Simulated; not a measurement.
# Au3In3Ga3, PBEsol: a self-consistent calculation at fixed positions

Program: an electronic-structure code (development build), plane waves with its own PAW datasets. The cell is a known structure type with other elements put in, at an estimated volume. It was generated, and needn't be a real material.

## Input

Lengths are in Å, energies in eV and positions fractional. Keys for the starting density, mixing and convergence are left out.

```yaml
crystal:
  lattice:
    - [3.649096, 6.320417, 0.0]
    - [-3.649096, 6.320417, 0.0]
    - [0.0, 0.0, 3.824078]
  atoms:
    - { symbol: Au, position: [0.3333, 0.3334, 0.0] }
    - { symbol: Au, position: [0.6667, 0.6666, 0.0] }
    - { symbol: In, position: [0.245, 0.755, 0.0] }
    - { symbol: In, position: [0.755, 0.0, 0.0] }
    - { symbol: In, position: [0.0, 0.245, 0.0] }
    - { symbol: Ga, position: [0.585, 0.415, 0.5] }
    - { symbol: Ga, position: [0.415, 0.0, 0.5] }
    - { symbol: Ga, position: [0.0, 0.585, 0.5] }
    - { symbol: Au, position: [0.0, 0.0, 0.5] }
kpoints:
  mp_grid: { grid: [3, 3, 5], shift: [0.0, 0.0, 0.0] }
magnetization:
  spin_polarized: false
scf:
  occupations: { method: fermi_dirac }
  lower_state_search: "off"
hamiltonian:
  pseudopotentials: { kind: paw }
  xc: pbesol
basis:
  ecutwfc: 420
```

## Result

- Free energy: -66827.2761 eV per cell, -7425.2529 eV per atom (its zero depends on the PAW datasets)
- Energy extrapolated to zero smearing: -66827.1952 eV per cell
- Valence electrons: 135
- k-points at the start of the run: 12
- Spin: not polarised

Electrons near each atom are the smooth valence density's integral over a sphere (radii in Å: Au 1.40, In 1.40, Ga 1.40). The spheres may overlap, only waves up to 11 Å⁻¹ are summed, and the values aren't ionic charges.

| Atom | Electrons |
|---|---|
| Au 1 | 17.84 |
| Au 2 | 17.84 |
| In 3 | 11.65 |
| In 4 | 11.65 |
| In 5 | 11.65 |
| Ga 6 | 11.82 |
| Ga 7 | 11.82 |
| Ga 8 | 11.82 |
| Au 9 | 18.22 |

Long-wave Fourier components of the smooth valence density, as its integral over the cell times exp(-iG·r), in electrons:

| h k l | d, Å | Re | Im |
|---|---|---|---|
| 0 1 0 | 6.320 | 3.41 | 0.00 |
| 1 0 0 | 6.320 | 3.42 | 0.00 |
| 1 1 0 | 6.320 | 3.42 | 0.00 |
| 0 0 1 | 3.824 | 10.6 | 0.00 |
| 1 2 0 | 3.649 | 20.1 | -1.88 |
| 1 -1 0 | 3.649 | 20.1 | -1.88 |
| 2 1 0 | 3.649 | 20.1 | 1.88 |
| 0 1 1 | 3.272 | -9.69 | 0.00 |
| 0 1 -1 | 3.272 | -9.69 | 0.00 |
| 1 0 1 | 3.272 | -9.68 | 0.00 |
| 1 0 -1 | 3.272 | -9.68 | 0.00 |
| 1 1 1 | 3.272 | -9.68 | 0.00 |
| 1 1 -1 | 3.272 | -9.68 | 0.00 |
| 0 2 0 | 3.160 | 10.4 | 0.00 |

This state isn't known to be the ground state.
